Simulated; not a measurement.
# SmBAu3, a composed functional: a self-consistent calculation at fixed positions

Program: an electronic-structure code (development build), plane waves with its own PAW datasets. The cell is a known structure type with other elements put in, at an estimated volume. It was generated, and needn't be a real material.

## Input

Lengths are in Å, energies in eV and positions fractional. Keys for the starting density, mixing and convergence are left out.

```yaml
crystal:
  lattice:
    - [4.37228, 0.0, 0.0]
    - [0.0, 4.37228, 0.0]
    - [0.0, 0.0, 4.37228]
  atoms:
    - { symbol: Sm, position: [0.0, 0.0, 0.0] }
    - { symbol: B, position: [0.5, 0.5, 0.5] }
    - { symbol: Au, position: [0.0, 0.5, 0.5] }
    - { symbol: Au, position: [0.5, 0.0, 0.5] }
    - { symbol: Au, position: [0.5, 0.5, 0.0] }
kpoints:
  mp_grid: { grid: [3, 3, 3], shift: [0, 0, 0] }
magnetization:
  spin_polarized: false
scf:
  occupations: { method: fermi_dirac }
hamiltonian:
  pseudopotentials: { kind: paw }
  xc: { exchange: pbe, correlation: pbe, exx: { coeff: 0.183 } }
basis:
  ecutwfc: 420
```

## Result

The hybrid ran on the mesh above. Its free energy and density were then corrected to a 4×4×4 mesh, by adding the change that a PBE run showed between the two meshes.

- Free energy: -47844.2570 eV per cell, -9568.8514 eV per atom (its zero depends on the PAW datasets)
- Valence electrons: 76
- Spin: not polarised

Electrons near each atom are the smooth valence density's integral over a sphere (radii in Å: Sm 1.40, B 1.15, Au 1.40). The spheres may overlap, only waves up to 11 Å⁻¹ are summed, and the values aren't ionic charges.

| Atom | Electrons |
|---|---|
| Sm 1 | 13.81 |
| B 2 | 3.20 |
| Au 3 | 18.11 |
| Au 4 | 18.11 |
| Au 5 | 18.11 |

Long-wave Fourier components of the smooth valence density, as its integral over the cell times exp(-iG·r), in electrons:

| h k l | d, Å | Re | Im |
|---|---|---|---|
| 0 0 1 | 4.372 | -5.53 | 0.00 |
| 0 1 0 | 4.372 | -5.53 | 0.00 |
| 1 0 0 | 4.372 | -5.53 | 0.00 |
| 0 1 1 | 3.092 | -1.59 | 0.00 |
| 0 1 -1 | 3.092 | -1.59 | 0.00 |
| 1 0 1 | 3.092 | -1.59 | 0.00 |
| 1 0 -1 | 3.092 | -1.59 | 0.00 |
| 1 1 0 | 3.092 | -1.59 | 0.00 |
| 1 -1 0 | 3.092 | -1.59 | 0.00 |
| 1 1 1 | 2.524 | 35.8 | 0.00 |
| 1 1 -1 | 2.524 | 35.8 | 0.00 |
| 1 -1 1 | 2.524 | 35.8 | 0.00 |
| 1 -1 -1 | 2.524 | 35.8 | 0.00 |
| 0 0 2 | 2.186 | 30.9 | 0.00 |

This state isn't known to be the ground state.
